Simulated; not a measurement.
# Gd2Se6Yb2, PBE: a self-consistent calculation at fixed positions

Program: an electronic-structure code (development build), plane waves with its own PAW datasets. The cell is a known structure type with other elements put in, at an estimated volume. It was generated, and needn't be a real material.

## Input

Lengths are in Å, energies in eV and positions fractional. Keys for the starting density, mixing and convergence are left out.

```yaml
crystal:
  lattice:
    - [4.06221999, 0.0, 0.0]
    - [2.03110949, -6.54799934, 0.0]
    - [0.0, 0.0, -9.93351565]
  atoms:
    - { symbol: Gd, position: [0.74759, 0.50482, 0.75] }
    - { symbol: Gd, position: [0.25241, 0.49518, 0.25] }
    - { symbol: Se, position: [0.0831, 0.8338, 0.75] }
    - { symbol: Se, position: [0.9169, 0.1662, 0.25] }
    - { symbol: Yb, position: [0.0, 0.0, 0.0] }
    - { symbol: Yb, position: [0.0, 0.0, 0.5] }
    - { symbol: Se, position: [0.35719, 0.28562, 0.9393] }
    - { symbol: Se, position: [0.64281, 0.71438, 0.4393] }
    - { symbol: Se, position: [0.64281, 0.71438, 0.0607] }
    - { symbol: Se, position: [0.35719, 0.28562, 0.5607] }
kpoints:
  mp_grid: { grid: [5, 3, 2], shift: [0.5, 0.0, 0.5] }
magnetization:
  spin_polarized: true
scf:
  occupations: { method: fermi_dirac }
hamiltonian:
  pseudopotentials: { kind: paw }
  xc: pbe
basis:
  ecutwfc: 420
```

## Result

- Free energy: -79085.8112 eV per cell, -7908.5811 eV per atom (its zero depends on the PAW datasets)
- Energy extrapolated to zero smearing: -79085.6192 eV per cell
- Valence electrons: 180
- k-points at the start of the run: 8
- Spin: collinear
- Total spin moment of the cell: about 13.0 μB

Electrons near each atom are the smooth valence density's integral over a sphere (radii in Å: Gd 1.40, Se 1.40, Yb 1.40). The spheres may overlap, only waves up to 11 Å⁻¹ are summed, and the values aren't ionic charges. The spin moments are the program's own, from other spheres that don't overlap.

| Atom | Electrons | Spin moment, μB |
|---|---|---|
| Gd 1 | 15.53 | 6.91 |
| Gd 2 | 15.53 | 6.91 |
| Se 3 | 15.13 | -0.03 |
| Se 4 | 15.13 | -0.03 |
| Yb 5 | 22.05 | -0.37 |
| Yb 6 | 22.05 | -0.37 |
| Se 7 | 15.04 | -0.04 |
| Se 8 | 15.04 | -0.04 |
| Se 9 | 15.04 | -0.04 |
| Se 10 | 15.04 | -0.04 |

Long-wave Fourier components of the smooth valence density, as its integral over the cell times exp(-iG·r), in electrons:

| h k l | d, Å | Re | Im |
|---|---|---|---|
| 0 1 0 | 6.548 | 14.1 | 0.00 |
| 0 1 1 | 5.467 | -4.87 | 0.00 |
| 0 1 -1 | 5.467 | 4.87 | 0.00 |
| 0 0 2 | 4.967 | 24.6 | 0.00 |
| 0 1 2 | 3.957 | 41.7 | 0.00 |
| 0 1 -2 | 3.957 | 41.7 | 0.00 |
| 1 0 0 | 3.880 | 27.2 | 0.00 |
| 1 1 0 | 3.880 | 27.2 | 0.00 |
| 1 0 1 | 3.614 | 2.60 | 0.00 |
| 1 0 -1 | 3.614 | -2.60 | 0.00 |
| 1 1 1 | 3.614 | -2.60 | 0.00 |
| 1 1 -1 | 3.614 | 2.60 | 0.00 |
| 0 2 0 | 3.274 | 3.59 | 0.00 |
| 0 2 1 | 3.110 | -25.3 | 0.00 |

This state isn't known to be the ground state.
